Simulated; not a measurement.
# Rh3Pa, r2SCAN with spin-orbit coupling: a self-consistent calculation at fixed positions

Program: an electronic-structure code (development build), plane waves with its own PAW datasets. The cell matches entry 1523566 of the Crystallography Open Database, at 0.996 times its volume per atom.

## Input

Lengths are in Å, energies in eV and positions fractional. Keys for the starting density, mixing and convergence are left out.

```yaml
crystal:
  lattice:
    - [4.03185, 0.0, 0.0]
    - [0.0, 4.03185, 0.0]
    - [0.0, 0.0, 4.03185]
  atoms:
    - { symbol: Rh, position: [0.0, 0.5, 0.5] }
    - { symbol: Rh, position: [0.5, 0.0, 0.5] }
    - { symbol: Rh, position: [0.5, 0.5, 0.0] }
    - { symbol: Pa, position: [0.0, 0.0, 0.0] }
kpoints:
  mp_grid: { grid: [5, 5, 5], shift: [0.0, 0.0, 0.0] }
magnetization:
  noncollinear: true
  spin_orbit: true
scf:
  occupations: { method: fermi_dirac, width: 0.0636 }
hamiltonian:
  pseudopotentials: { kind: paw_fr }
  xc: r2scan
basis:
  ecutwfc: 500
```

## Result

- Free energy: -32856.1827 eV per cell, -8214.0457 eV per atom (its zero depends on the PAW datasets)
- Energy extrapolated to zero smearing: -32856.1561 eV per cell
- Valence electrons: 64
- k-points at the start of the run: 10
- Spin: spinor wavefunctions, with every site's spin moment under 0.01 μB

Electrons near each atom are the smooth valence density's integral over a sphere (radii in Å: Rh 1.40, Pa 1.40). The spheres may overlap, only waves up to 11 Å⁻¹ are summed, and the values aren't ionic charges.

| Atom | Electrons |
|---|---|
| Rh 1 | 16.45 |
| Rh 2 | 16.45 |
| Rh 3 | 16.45 |
| Pa 4 | 9.88 |

Long-wave Fourier components of the smooth valence density, as its integral over the cell times exp(-iG·r), in electrons:

| h k l | d, Å | Re | Im |
|---|---|---|---|
| 0 0 1 | 4.032 | -5.91 | 0.00 |
| 0 1 0 | 4.032 | -5.91 | 0.00 |
| 1 0 0 | 4.032 | -5.91 | 0.00 |
| 0 1 1 | 2.851 | -6.06 | 0.00 |
| 0 1 -1 | 2.851 | -6.06 | 0.00 |
| 1 0 1 | 2.851 | -6.06 | 0.00 |
| 1 0 -1 | 2.851 | -6.06 | 0.00 |
| 1 1 0 | 2.851 | -6.06 | 0.00 |
| 1 -1 0 | 2.851 | -6.06 | 0.00 |
| 1 1 1 | 2.328 | 27.2 | 0.00 |
| 1 1 -1 | 2.328 | 27.2 | 0.00 |
| 1 -1 1 | 2.328 | 27.2 | 0.00 |
| 1 -1 -1 | 2.328 | 27.2 | 0.00 |
| 0 0 2 | 2.016 | 21.8 | 0.00 |

This state isn't known to be the ground state.
